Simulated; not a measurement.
# Zr2Al4, a composed functional: a self-consistent calculation at fixed positions

Program: an electronic-structure code (development build), plane waves with its own PAW datasets. The cell is a known structure type with other elements put in, then strained and with its atoms displaced. It was generated, and needn't be a real material.

## Input

Lengths are in Å, energies in eV and positions fractional. Keys for the starting density, mixing and convergence are left out.

```yaml
crystal:
  lattice:
    - [0.085978, 3.65027, 3.481209]
    - [3.699107, 0.10252, 3.464668]
    - [3.741823, 3.676444, 0.059804]
  atoms:
    - { symbol: Zr, position: [0.001421, 0.949112, 0.02231] }
    - { symbol: Zr, position: [0.236578, 0.297686, 0.179283] }
    - { symbol: Al, position: [0.643132, 0.634832, 0.588715] }
    - { symbol: Al, position: [0.145722, 0.616974, 0.623117] }
    - { symbol: Al, position: [0.676665, 0.577939, 0.125473] }
    - { symbol: Al, position: [0.623519, 0.137587, 0.624207] }
kpoints:
  mp_grid: { grid: [5, 5, 5], shift: [0.0, 0.0, 0.0] }
magnetization:
  spin_polarized: false
scf:
  occupations: { method: fermi_dirac, width: 0.1437 }
  lower_state_search: "off"
hamiltonian:
  pseudopotentials: { kind: paw }
  xc: { exchange: r2scan, correlation: pbesol }
basis:
  ecutwfc: 500
```

## Result

- Free energy: -10574.2545 eV per cell, -1762.3757 eV per atom (its zero depends on the PAW datasets)
- Energy extrapolated to zero smearing: -10574.1808 eV per cell
- Valence electrons: 36
- k-points at the start of the run: 63
- Spin: not polarised

Electrons near each atom are the smooth valence density's integral over a sphere (radii in Å: Zr 1.40, Al 1.40). The spheres may overlap, only waves up to 11 Å⁻¹ are summed, and the values aren't ionic charges.

| Atom | Electrons |
|---|---|
| Zr 1 | 10.32 |
| Zr 2 | 10.40 |
| Al 3 | 2.73 |
| Al 4 | 2.74 |
| Al 5 | 2.82 |
| Al 6 | 2.72 |

Long-wave Fourier components of the smooth valence density, as its integral over the cell times exp(-iG·r), in electrons:

| h k l | d, Å | Re | Im |
|---|---|---|---|
| 1 1 1 | 4.220 | 3.99 | 7.71 |
| 0 0 1 | 4.125 | 9.44 | -6.84 |
| 1 0 0 | 4.092 | 7.21 | -5.98 |
| 0 1 0 | 4.065 | 3.02 | -3.66 |
| 0 1 1 | 3.676 | -0.03 | 0.20 |
| 1 0 1 | 3.610 | 1.58 | -4.88 |
| 1 1 0 | 3.442 | -0.24 | 3.65 |
| 1 1 2 | 2.622 | 8.85 | 3.17 |
| 1 -1 0 | 2.531 | 8.73 | 0.13 |
| 1 2 1 | 2.527 | 8.79 | 1.97 |
| 2 1 1 | 2.518 | 9.04 | 2.17 |
| 1 0 -1 | 2.498 | 8.89 | -1.01 |
| 0 1 -1 | 2.465 | 7.32 | -1.10 |
| 1 2 2 | 2.233 | 4.97 | -2.28 |

This state isn't known to be the ground state.
